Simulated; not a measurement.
# PbTiO3, a composed functional: a self-consistent calculation at fixed positions

Program: an electronic-structure code (development build), plane waves with its own PAW datasets. The cell matches entry 9011193 of the Crystallography Open Database, at 1.035 times its volume per atom.

## Input

Lengths are in Å, energies in eV and positions fractional. Keys for the starting density, mixing and convergence are left out.

```yaml
crystal:
  lattice:
    - [4.01575999, 0.0, 0.0]
    - [0.0, 4.01575999, 0.0]
    - [0.0, 0.0, 4.01575999]
  atoms:
    - { symbol: Pb, position: [0.0, 0.0, 0.0] }
    - { symbol: Ti, position: [0.5, 0.5, 0.5], spin: 1.0 }
    - { symbol: O, position: [0.5, 0.5, 0.0] }
    - { symbol: O, position: [0.5, 0.0, 0.5] }
    - { symbol: O, position: [0.0, 0.5, 0.5] }
kpoints:
  mp_grid: { grid: [3, 3, 3], shift: [0, 0, 0] }
magnetization:
  spin_polarized: true
scf:
  occupations: { method: fermi_dirac }
hamiltonian:
  pseudopotentials: { kind: paw }
  xc: { exchange: pbe, correlation: pbe, exx: { coeff: 0.141 } }
basis:
  ecutwfc: 420
```

## Result

The hybrid ran on the mesh above. Its free energy and density were then corrected to a 5×5×5 mesh, by adding the change that a PBE run showed between the two meshes.

- Free energy: -16112.0993 eV per cell, -3222.4199 eV per atom (its zero depends on the PAW datasets)
- Valence electrons: 44
- k-points at the start of the run: 4
- Spin: collinear, with every site's spin moment under 0.01 μB

Electrons near each atom are the smooth valence density's integral over a sphere (radii in Å: Pb 1.40, Ti 1.40, O 0.95). The spheres may overlap, only waves up to 11 Å⁻¹ are summed, and the values aren't ionic charges.

| Atom | Electrons |
|---|---|
| Pb 1 | 11.73 |
| Ti 2 | 11.52 |
| O 3 | 5.68 |
| O 4 | 5.68 |
| O 5 | 5.68 |

Long-wave Fourier components of the smooth valence density, as its integral over the cell times exp(-iG·r), in electrons:

| h k l | d, Å | Re | Im |
|---|---|---|---|
| 0 0 1 | 4.016 | -4.34 | 0.00 |
| 0 1 0 | 4.016 | -4.34 | 0.00 |
| 1 0 0 | 4.016 | -4.34 | 0.00 |
| 0 1 1 | 2.840 | 9.44 | 0.00 |
| 0 1 -1 | 2.840 | 9.44 | 0.00 |
| 1 0 1 | 2.840 | 9.44 | 0.00 |
| 1 0 -1 | 2.840 | 9.44 | 0.00 |
| 1 1 0 | 2.840 | 9.44 | 0.00 |
| 1 -1 0 | 2.840 | 9.44 | 0.00 |
| 1 1 1 | 2.318 | 10.8 | 0.00 |
| 1 1 -1 | 2.318 | 10.8 | 0.00 |
| 1 -1 1 | 2.318 | 10.8 | 0.00 |
| 1 -1 -1 | 2.318 | 10.8 | 0.00 |
| 0 0 2 | 2.008 | 18.2 | 0.00 |

This state isn't known to be the ground state.
